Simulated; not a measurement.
# Cs2SeC2, PBE: a self-consistent calculation at fixed positions

Program: an electronic-structure code (development build), plane waves with its own PAW datasets. The cell is a known structure type with other elements put in, at an estimated volume. It was generated, and needn't be a real material.

## Input

Lengths are in Å, energies in eV and positions fractional. Keys for the starting density, mixing and convergence are left out.

```yaml
crystal:
  lattice:
    - [2.896545, 5.016963, 0.0]
    - [-2.896545, 5.016963, 0.0]
    - [0.0, 0.0, 5.457265]
  atoms:
    - { symbol: Cs, position: [0.3333, 0.3334, 0.2736] }
    - { symbol: Cs, position: [0.6667, 0.6666, 0.7264] }
    - { symbol: Se, position: [0.0, 0.0, 0.0] }
    - { symbol: C, position: [0.0, 0.0, 0.3811] }
    - { symbol: C, position: [0.0, 0.0, 0.6189] }
kpoints:
  mp_grid: { grid: [4, 4, 4], shift: [0.0, 0.0, 0.0] }
magnetization:
  spin_polarized: false
scf:
  occupations: { method: fermi_dirac, width: 0.0225 }
  lower_state_search: "off"
hamiltonian:
  pseudopotentials: { kind: paw }
  xc: pbe
basis:
  ecutwfc: 420
```

## Result

- Free energy: -17311.7932 eV per cell, -3462.3586 eV per atom (its zero depends on the PAW datasets)
- Energy extrapolated to zero smearing: -17311.7932 eV per cell
- Valence electrons: 42
- k-points at the start of the run: 24
- Spin: not polarised

Electrons near each atom are the smooth valence density's integral over a sphere (radii in Å: Cs 1.40, Se 1.40, C 1.06). The spheres may overlap, only waves up to 11 Å⁻¹ are summed, and the values aren't ionic charges.

| Atom | Electrons |
|---|---|
| Cs 1 | 6.70 |
| Cs 2 | 6.70 |
| Se 3 | 15.15 |
| C 4 | 4.15 |
| C 5 | 4.15 |

Long-wave Fourier components of the smooth valence density, as its integral over the cell times exp(-iG·r), in electrons:

| h k l | d, Å | Re | Im |
|---|---|---|---|
| 0 0 1 | 5.457 | 7.24 | 0.00 |
| 0 1 0 | 5.017 | 14.9 | 0.00 |
| 1 1 0 | 5.017 | 14.9 | 0.00 |
| 1 0 0 | 5.017 | 14.9 | 0.00 |
| 0 1 1 | 3.693 | 1.37 | 0.00 |
| 0 1 -1 | 3.693 | 16.0 | 0.00 |
| 1 0 1 | 3.693 | 1.37 | 0.00 |
| 1 0 -1 | 3.693 | 16.0 | 0.00 |
| 1 1 1 | 3.693 | 16.0 | 0.00 |
| 1 1 -1 | 3.693 | 1.37 | 0.00 |
| 1 2 0 | 2.897 | 20.4 | 0.00 |
| 1 -1 0 | 2.897 | 20.4 | 0.00 |
| 2 1 0 | 2.897 | 20.4 | 0.00 |
| 0 0 2 | 2.729 | 6.32 | 0.00 |

This state isn't known to be the ground state.
